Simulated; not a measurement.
# Sm2Li2S4, PBE: a self-consistent calculation at fixed positions

Program: an electronic-structure code (development build), plane waves with its own PAW datasets. The cell is a known structure type with other elements put in, at an estimated volume. It was generated, and needn't be a real material.

## Input

Lengths are in Å, energies in eV and positions fractional. Keys for the starting density, mixing and convergence are left out.

```yaml
crystal:
  lattice:
    - [1.93873166, 3.35798521, 0.0]
    - [-3.87746333, 4.47731328, 6.48364912]
    - [1.93873166, 1.11932807, 6.48364912]
  atoms:
    - { symbol: Sm, position: [0.25, 0.25, 0.25], spin: 5.0 }
    - { symbol: Sm, position: [0.75, 0.75, 0.75], spin: 5.0 }
    - { symbol: Li, position: [0.0, 0.0, 0.0], spin: 0.0 }
    - { symbol: Li, position: [0.5, 0.5, 0.5], spin: 0.0 }
    - { symbol: S, position: [0.1361, 0.6213, 0.1065], spin: 0.0 }
    - { symbol: S, position: [0.6361, 0.1213, 0.6065], spin: 0.0 }
    - { symbol: S, position: [0.3639, 0.8787, 0.3935], spin: 0.0 }
    - { symbol: S, position: [0.8639, 0.3787, 0.8935], spin: 0.0 }
kpoints:
  mp_grid: { grid: [5, 3, 4], shift: [0.0, 0.0, 0.0] }
magnetization:
  spin_polarized: true
scf:
  occupations: { method: fermi_dirac }
hamiltonian:
  pseudopotentials: { kind: paw }
  xc: pbe
basis:
  ecutwfc: 420
```

## Result

- Free energy: -20519.4466 eV per cell, -2564.9308 eV per atom (its zero depends on the PAW datasets)
- Energy extrapolated to zero smearing: -20519.2633 eV per cell
- Valence electrons: 62
- k-points at the start of the run: 31 (the crystal's symmetry wasn't imposed)
- Spin: collinear
- Total spin moment of the cell: about 10.0 μB

Electrons near each atom are the smooth valence density's integral over a sphere (radii in Å: Sm 1.40, Li 1.40, S 1.32). The spheres may overlap, only waves up to 11 Å⁻¹ are summed, and the values aren't ionic charges. The spin moments are the program's own, from other spheres that don't overlap.

| Atom | Electrons | Spin moment, μB |
|---|---|---|
| Sm 1 | 13.85 | 5.14 |
| Sm 2 | 13.85 | 5.14 |
| Li 3 | 2.39 | -0.01 |
| Li 4 | 2.39 | -0.01 |
| S 5 | 5.43 | -0.12 |
| S 6 | 5.43 | -0.12 |
| S 7 | 5.43 | -0.12 |
| S 8 | 5.43 | -0.12 |

Long-wave Fourier components of the smooth valence density, as its integral over the cell times exp(-iG·r), in electrons:

| h k l | d, Å | Re | Im |
|---|---|---|---|
| 0 1 1 | 6.484 | -25.0 | 0.00 |
| 1 1 0 | 3.309 | -14.5 | 0.00 |
| 0 2 0 | 3.309 | -14.5 | 0.00 |
| 1 0 1 | 3.309 | -14.5 | 0.00 |
| 0 2 2 | 3.242 | 10.8 | 0.00 |
| 1 2 1 | 3.174 | 10.3 | 0.00 |
| 0 1 -1 | 3.174 | 10.3 | 0.00 |
| 1 -1 0 | 3.174 | 10.3 | 0.00 |
| 1 0 -1 | 2.763 | 28.4 | 0.00 |
| 0 3 1 | 2.763 | 28.4 | 0.00 |
| 1 1 2 | 2.763 | 28.4 | 0.00 |
| 1 3 2 | 2.542 | -9.34 | 0.00 |
| 0 0 2 | 2.542 | -9.34 | 0.00 |
| 1 -2 -1 | 2.542 | -9.34 | 0.00 |

This state isn't known to be the ground state. An open f shell has many self-consistent states, and a run often ends in a higher one.
